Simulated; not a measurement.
# ZnSb, a composed functional: a self-consistent calculation at fixed positions

Program: an electronic-structure code (development build), plane waves with its own PAW datasets. The cell is a known structure type with other elements put in, at an estimated volume. It was generated, and needn't be a real material.

## Input

Lengths are in Å, energies in eV and positions fractional. Keys for the starting density, mixing and convergence are left out.

```yaml
crystal:
  lattice:
    - [0.0, 2.962888, 2.962888]
    - [2.962888, 0.0, 2.962888]
    - [2.962888, 2.962888, 0.0]
  atoms:
    - { symbol: Zn, position: [0.0, 0.0, 0.0] }
    - { symbol: Sb, position: [0.25, 0.25, 0.25] }
kpoints:
  mp_grid: { grid: [3, 3, 3], shift: [0, 0, 0] }
magnetization:
  spin_polarized: false
scf:
  occupations: { method: fermi_dirac }
hamiltonian:
  pseudopotentials: { kind: paw }
  xc:
    exchange: pbe
    correlation: pbe
    exx: { coeff: 0.122, omega: 0.282 }
basis:
  ecutwfc: 420
```

## Result

The hybrid ran on the mesh above. Its free energy and density were then corrected to a 5×5×5 mesh, by adding the change that a PBE run showed between the two meshes.

- Free energy: -9805.2734 eV per cell, -4902.6367 eV per atom (its zero depends on the PAW datasets)
- Valence electrons: 27
- k-points at the start of the run: 4
- Spin: not polarised

Electrons near each atom are the smooth valence density's integral over a sphere (radii in Å: Zn 1.40, Sb 1.40). The spheres may overlap, only waves up to 11 Å⁻¹ are summed, and the values aren't ionic charges.

| Atom | Electrons |
|---|---|
| Zn 1 | 11.51 |
| Sb 2 | 13.27 |

Long-wave Fourier components of the smooth valence density, as its integral over the cell times exp(-iG·r), in electrons:

| h k l | d, Å | Re | Im |
|---|---|---|---|
| 0 0 1 | 3.421 | 9.01 | -9.78 |
| 0 1 0 | 3.421 | 9.01 | -9.78 |
| 1 0 0 | 3.421 | 9.01 | -9.78 |
| 1 1 1 | 3.421 | 9.01 | 9.78 |
| 0 1 1 | 2.963 | -0.41 | 0.00 |
| 1 0 1 | 2.963 | -0.41 | 0.00 |
| 1 1 0 | 2.963 | -0.41 | 0.00 |
| 0 1 -1 | 2.095 | 12.8 | 0.00 |
| 1 0 -1 | 2.095 | 12.8 | 0.00 |
| 1 1 2 | 2.095 | 12.8 | 0.00 |
| 1 -1 0 | 2.095 | 12.8 | 0.00 |
| 1 2 1 | 2.095 | 12.8 | 0.00 |
| 2 1 1 | 2.095 | 12.8 | 0.00 |
| 0 1 2 | 1.787 | 5.74 | 5.04 |

This state isn't known to be the ground state.
